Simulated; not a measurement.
# Ir3PrGaB, BLYP: a self-consistent calculation at fixed positions

Program: an electronic-structure code (development build), plane waves with its own PAW datasets. The cell is a crystal's, with a point defect. It was generated, and needn't be a real material.

## Input

Lengths are in Å, energies in eV and positions fractional. Keys for the starting density, mixing and convergence are left out.

```yaml
crystal:
  lattice:
    - [3.121534, 5.213433, -0.063695]
    - [-2.871387, 5.069011, -0.040121]
    - [-0.013275, -0.033753, 3.224301]
  atoms:
    - { symbol: Ir, position: [0.502082, 0.482481, 0.500673], spin: 1.0 }
    - { symbol: Ir, position: [0.583005, 0.954049, 0.529915], spin: 1.0 }
    - { symbol: Ir, position: [0.013272, 0.488681, 0.530749], spin: 1.0 }
    - { symbol: Pr, position: [0.008487, 0.969098, 0.922765], spin: 2.0 }
    - { symbol: Ga, position: [0.344936, 0.340795, 0.04438] }
    - { symbol: B, position: [0.713777, 0.610662, 0.026842] }
kpoints:
  mp_grid: { grid: [4, 4, 6], shift: [0.5, 0.0, 0.5] }
magnetization:
  spin_polarized: true
scf:
  occupations: { method: methfessel_paxton, width: 0.0157 }
hamiltonian:
  pseudopotentials: { kind: paw }
  xc: blyp
basis:
  ecutwfc: 420
```

## Result

- Free energy: -46786.1992 eV per cell, -7797.6999 eV per atom (its zero depends on the PAW datasets)
- Energy extrapolated to zero smearing: -46786.1991 eV per cell
- Valence electrons: 80
- k-points at the start of the run: 48
- Spin: collinear
- Total spin moment of the cell: about 2.2 μB

Electrons near each atom are the smooth valence density's integral over a sphere (radii in Å: Ir 1.40, Pr 1.40, Ga 1.40, B 1.15). The spheres may overlap, only waves up to 11 Å⁻¹ are summed, and the values aren't ionic charges. The spin moments are the program's own, from other spheres that don't overlap.

| Atom | Electrons | Spin moment, μB |
|---|---|---|
| Ir 1 | 16.28 | -0.03 |
| Ir 2 | 16.02 | -0.05 |
| Ir 3 | 16.19 | -0.02 |
| Pr 4 | 10.52 | 2.11 |
| Ga 5 | 13.44 | 0.00 |
| B 6 | 2.74 | 0.00 |

Long-wave Fourier components of the smooth valence density, as its integral over the cell times exp(-iG·r), in electrons:

| h k l | d, Å | Re | Im |
|---|---|---|---|
| 1 0 0 | 5.285 | -9.68 | -1.57 |
| 1 1 0 | 5.136 | -9.84 | 14.5 |
| 0 1 0 | 5.067 | -13.0 | -4.73 |
| 0 0 1 | 3.224 | -15.6 | 4.14 |
| 2 1 0 | 3.036 | 3.05 | -8.35 |
| 1 -1 0 | 2.994 | 8.67 | 5.20 |
| 1 2 0 | 2.912 | 5.43 | -1.18 |
| 1 0 -1 | 2.773 | 9.84 | -13.9 |
| 1 1 -1 | 2.756 | 7.82 | 4.21 |
| 1 0 1 | 2.732 | 4.89 | -5.83 |
| 0 1 -1 | 2.725 | 10.8 | -9.87 |
| 0 1 1 | 2.715 | 5.43 | -2.77 |
| 1 1 1 | 2.706 | 10.1 | 4.07 |
| 2 0 0 | 2.643 | 22.1 | -2.17 |

This state isn't known to be the ground state. An open f shell has many self-consistent states, and a run often ends in a higher one.
